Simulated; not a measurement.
# Y6Ni2Co2, a composed functional: a self-consistent calculation at fixed positions

Program: an electronic-structure code (development build), plane waves with its own PAW datasets. The cell is a known structure type with other elements put in, then strained and with its atoms displaced. It was generated, and needn't be a real material.

## Input

Lengths are in Å, energies in eV and positions fractional. Keys for the starting density, mixing and convergence are left out.

```yaml
crystal:
  lattice:
    - [0.000395, 3.768527, -0.00164]
    - [6.637775, -1.883569, 0.003353]
    - [3.082878, 0.004201, -8.917006]
  atoms:
    - { symbol: "Y", position: [0.361214, 0.723338, 0.000224] }
    - { symbol: "Y", position: [0.656426, 0.266096, 0.001429] }
    - { symbol: "Y", position: [0.355798, 0.718957, 0.384918] }
    - { symbol: "Y", position: [0.645154, 0.27798, 0.629504] }
    - { symbol: "Y", position: [0.099803, 0.20734, 0.321455] }
    - { symbol: "Y", position: [0.907611, 0.781027, 0.677767] }
    - { symbol: Ni, position: [0.021688, 0.068779, 0.861231] }
    - { symbol: Ni, position: [0.964272, 0.915678, 0.138401] }
    - { symbol: Co, position: [0.197476, 0.480112, 0.769849] }
    - { symbol: Co, position: [0.762397, 0.523817, 0.246207] }
kpoints:
  mp_grid: { grid: [5, 3, 2], shift: [0.5, 0.5, 0.5] }
magnetization:
  spin_polarized: false
scf:
  occupations: { method: fermi_dirac }
  lower_state_search: "off"
hamiltonian:
  pseudopotentials: { kind: paw }
  xc: { exchange: r2scan, correlation: pbesol }
basis:
  ecutwfc: 500
```

## Result

- Free energy: -45171.0308 eV per cell, -4517.1031 eV per atom (its zero depends on the PAW datasets)
- Energy extrapolated to zero smearing: -45170.8791 eV per cell
- Valence electrons: 136
- k-points at the start of the run: 15
- Spin: not polarised

Electrons near each atom are the smooth valence density's integral over a sphere (radii in Å: Y 1.40, Ni 1.38, Co 1.39). The spheres may overlap, only waves up to 11 Å⁻¹ are summed, and the values aren't ionic charges.

| Atom | Electrons |
|---|---|
| Y 1 | 8.89 |
| Y 2 | 8.91 |
| Y 3 | 8.86 |
| Y 4 | 8.86 |
| Y 5 | 8.93 |
| Y 6 | 8.99 |
| Ni 7 | 17.71 |
| Ni 8 | 17.72 |
| Co 9 | 16.76 |
| Co 10 | 16.68 |

Long-wave Fourier components of the smooth valence density, as its integral over the cell times exp(-iG·r), in electrons:

| h k l | d, Å | Re | Im |
|---|---|---|---|
| 0 0 1 | 8.918 | 21.8 | 0.43 |
| 0 1 0 | 6.274 | -3.21 | 1.89 |
| 0 1 1 | 6.165 | 27.7 | 0.15 |
| 0 1 -1 | 4.488 | 2.15 | -0.05 |
| 0 0 2 | 4.459 | -28.3 | 2.70 |
| 0 1 2 | 4.370 | 31.4 | -1.33 |
| 1 -1 0 | 3.609 | 18.4 | -0.06 |
| 1 0 0 | 3.609 | 29.7 | 2.22 |
| 1 0 1 | 3.462 | 30.2 | 3.82 |
| 1 -1 -1 | 3.460 | 30.6 | 6.37 |
| 0 2 1 | 3.318 | 16.7 | 2.39 |
| 1 -1 1 | 3.243 | -8.86 | -2.46 |
| 1 0 -1 | 3.241 | -4.73 | -3.14 |
| 0 1 -2 | 3.178 | 7.31 | 2.14 |

This state isn't known to be the ground state.
